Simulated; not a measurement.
# Ca3Mo3Pb3, a composed functional: a self-consistent calculation at fixed positions

Program: an electronic-structure code (development build), plane waves with its own PAW datasets. The cell is a known structure type with other elements put in, at an estimated volume. It was generated, and needn't be a real material.

## Input

Lengths are in Å, energies in eV and positions fractional. Keys for the starting density, mixing and convergence are left out.

```yaml
crystal:
  lattice:
    - [2.53953596, 4.39860206, 0.0]
    - [-2.53953596, 4.39860206, 0.0]
    - [0.0, 0.0, 11.31542749]
  atoms:
    - { symbol: Ca, position: [0.0, 0.0, 0.3342] }
    - { symbol: Ca, position: [0.0, 0.0, 0.6658] }
    - { symbol: Ca, position: [0.0, 0.0, 0.0] }
    - { symbol: Mo, position: [0.6667, 0.6666, 0.208] }
    - { symbol: Mo, position: [0.6666, 0.6667, 0.792] }
    - { symbol: Mo, position: [0.3333, 0.3334, 0.5] }
    - { symbol: Pb, position: [0.3333, 0.3334, 0.1533] }
    - { symbol: Pb, position: [0.3334, 0.3333, 0.8467] }
    - { symbol: Pb, position: [0.6667, 0.6666, 0.5] }
kpoints:
  mp_grid: { grid: [4, 4, 2], shift: [0.0, 0.0, 0.0] }
magnetization:
  spin_polarized: false
scf:
  occupations: { method: fermi_dirac }
  lower_state_search: "off"
hamiltonian:
  pseudopotentials: { kind: paw }
  xc: { exchange: { b88: 0.68, slater: 0.32 }, correlation: pbesol }
basis:
  ecutwfc: 420
```

## Result

- Free energy: -55642.9179 eV per cell, -6182.5464 eV per atom (its zero depends on the PAW datasets)
- Energy extrapolated to zero smearing: -55642.6214 eV per cell
- Valence electrons: 114
- k-points at the start of the run: 20
- Spin: not polarised

Electrons near each atom are the smooth valence density's integral over a sphere (radii in Å: Ca 1.40, Mo 1.40, Pb 1.40). The spheres may overlap, only waves up to 11 Å⁻¹ are summed, and the values aren't ionic charges.

| Atom | Electrons |
|---|---|
| Ca 1 | 8.44 |
| Ca 2 | 8.44 |
| Ca 3 | 8.36 |
| Mo 4 | 12.31 |
| Mo 5 | 12.31 |
| Mo 6 | 12.30 |
| Pb 7 | 12.10 |
| Pb 8 | 12.10 |
| Pb 9 | 12.14 |

Long-wave Fourier components of the smooth valence density, as its integral over the cell times exp(-iG·r), in electrons:

| h k l | d, Å | Re | Im |
|---|---|---|---|
| 0 0 1 | 11.315 | -4.61 | 0.00 |
| 0 0 2 | 5.658 | -4.90 | 0.00 |
| 0 1 0 | 4.399 | -9.22 | 0.21 |
| 1 0 0 | 4.399 | -9.21 | 0.21 |
| 1 1 0 | 4.399 | -9.20 | -0.21 |
| 0 1 1 | 4.100 | 1.59 | -4.93 |
| 0 1 -1 | 4.100 | 1.59 | -4.95 |
| 1 0 1 | 4.100 | 1.58 | -4.95 |
| 1 0 -1 | 4.100 | 1.58 | -4.93 |
| 1 1 1 | 4.100 | 1.58 | 4.94 |
| 1 1 -1 | 4.100 | 1.58 | 4.94 |
| 0 0 3 | 3.772 | -30.1 | 0.00 |
| 0 1 2 | 3.473 | 1.97 | -8.10 |
| 0 1 -2 | 3.473 | 1.97 | -8.12 |

This state isn't known to be the ground state.
